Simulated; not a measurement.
# Tl3S3As, PBE: a self-consistent calculation at fixed positions

Program: an electronic-structure code (development build), plane waves with its own PAW datasets. The cell is a known structure type with other elements put in, then strained and with its atoms displaced. It was generated, and needn't be a real material.

## Input

Lengths are in Å, energies in eV and positions fractional. Keys for the starting density, mixing and convergence are left out.

```yaml
crystal:
  lattice:
    - [4.532744, 2.690367, 2.212395]
    - [-4.594748, 2.776364, 2.238176]
    - [0.043474, -5.432045, 2.18348]
  atoms:
    - { symbol: Tl, position: [0.188257, 0.190708, 0.569908] }
    - { symbol: Tl, position: [0.56614, 0.191938, 0.165346] }
    - { symbol: Tl, position: [0.16967, 0.591192, 0.183528] }
    - { symbol: S, position: [0.636482, 0.661674, 0.027798] }
    - { symbol: S, position: [0.039982, 0.690675, 0.655533] }
    - { symbol: S, position: [0.644824, 0.044824, 0.679878] }
    - { symbol: As, position: [0.752707, 0.758321, 0.734393] }
kpoints:
  mp_grid: { grid: [4, 4, 4], shift: [0.5, 0.5, 0.5] }
magnetization:
  spin_polarized: false
scf:
  occupations: { method: fermi_dirac }
  lower_state_search: "off"
hamiltonian:
  pseudopotentials: { kind: paw }
  xc: pbe
basis:
  ecutwfc: 420
```

## Result

- Free energy: -41893.7356 eV per cell, -5984.8194 eV per atom (its zero depends on the PAW datasets)
- Energy extrapolated to zero smearing: -41893.7036 eV per cell
- Valence electrons: 72
- k-points at the start of the run: 32
- Spin: not polarised

Electrons near each atom are the smooth valence density's integral over a sphere (radii in Å: Tl 1.40, S 1.32, As 1.40). The spheres may overlap, only waves up to 11 Å⁻¹ are summed, and the values aren't ionic charges.

| Atom | Electrons |
|---|---|
| Tl 1 | 11.22 |
| Tl 2 | 11.22 |
| Tl 3 | 11.21 |
| S 4 | 5.35 |
| S 5 | 5.66 |
| S 6 | 5.56 |
| As 7 | 15.06 |

Long-wave Fourier components of the smooth valence density, as its integral over the cell times exp(-iG·r), in electrons:

| h k l | d, Å | Re | Im |
|---|---|---|---|
| 0 1 0 | 5.139 | -0.27 | 6.10 |
| 0 0 1 | 5.123 | -1.20 | 6.01 |
| 1 0 0 | 5.082 | -1.72 | 4.46 |
| 0 1 -1 | 4.713 | 5.11 | -3.05 |
| 1 0 -1 | 4.637 | 4.55 | 1.10 |
| 1 -1 0 | 4.563 | 4.94 | -1.96 |
| 1 1 -1 | 3.493 | -3.32 | 21.3 |
| 1 -1 1 | 3.420 | -9.93 | 20.3 |
| 1 -1 -1 | 3.395 | -7.24 | -20.9 |
| 1 1 0 | 3.084 | -16.6 | 12.6 |
| 0 1 1 | 3.058 | -15.9 | 10.9 |
| 1 0 1 | 3.055 | -18.3 | 9.99 |
| 0 2 -1 | 2.799 | 8.94 | 7.80 |
| 0 1 -2 | 2.791 | 4.34 | -10.6 |

This state isn't known to be the ground state.
